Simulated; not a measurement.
# SrB, a composed functional: a self-consistent calculation at fixed positions

Program: an electronic-structure code (development build), plane waves with its own PAW datasets. The system is an isolated atom, molecule or cluster in a periodic box.

## Input

Lengths are in Å, energies in eV and positions fractional. Keys for the starting density, mixing and convergence are left out.

```yaml
crystal:
  lattice:
    - [12.170313, 0.0, 0.0]
    - [0.0, 10.925765, 0.0]
    - [0.0, 0.0, 10.446451]
  atoms:
    - { symbol: Sr, position: [0.975063, 0.878599, 0.008991] }
    - { symbol: B, position: [0.71195, 0.757148, 0.966496] }
kpoints:
  mp_grid: { grid: [1, 1, 1], shift: [0.0, 0.0, 0.0] }
magnetization:
  spin_polarized: false
scf:
  occupations: { method: fermi_dirac }
  lower_state_search: "off"
hamiltonian:
  pseudopotentials: { kind: paw }
  xc:
    exchange: { pbe: { weight: 1.0, kappa: 0.975, mu: 0.1526 } }
    correlation: pbe
basis:
  ecutwfc: 420
```

## Result

- Free energy: -3650.7148 eV per cell, -1825.3574 eV per atom (its zero depends on the PAW datasets)
- Energy extrapolated to zero smearing: -3650.5806 eV per cell
- Valence electrons: 13
- k-points at the start of the run: 1
- Spin: not polarised

Electrons near each atom are the smooth valence density's integral over a sphere (radii in Å: Sr 1.40, B 1.15). The spheres may overlap, only waves up to 11 Å⁻¹ are summed, and the values aren't ionic charges.

| Atom | Electrons |
|---|---|
| Sr 1 | 7.88 |
| B 2 | 1.92 |

Long-wave Fourier components of the smooth valence density, as its integral over the cell times exp(-iG·r), in electrons:

| h k l | d, Å | Re | Im |
|---|---|---|---|
| 1 0 0 | 12.170 | 8.28 | 4.36 |
| 0 1 0 | 10.926 | 6.62 | 9.17 |
| 0 0 1 | 10.447 | 11.8 | 0.12 |
| 1 1 0 | 8.130 | 2.36 | 6.18 |
| 1 -1 0 | 8.130 | 9.62 | -4.03 |
| 1 0 1 | 7.927 | 7.13 | 3.33 |
| 1 0 -1 | 7.927 | 8.11 | 4.54 |
| 0 1 1 | 7.551 | 5.84 | 8.05 |
| 0 1 -1 | 7.551 | 6.33 | 8.67 |
| 1 1 1 | 6.416 | 2.71 | 4.95 |
| 1 1 -1 | 6.416 | 1.82 | 6.52 |
| 1 -1 1 | 6.416 | 8.42 | -3.60 |
| 1 -1 -1 | 6.416 | 9.23 | -3.90 |
| 2 0 0 | 6.085 | 5.04 | 1.28 |

This state isn't known to be the ground state.
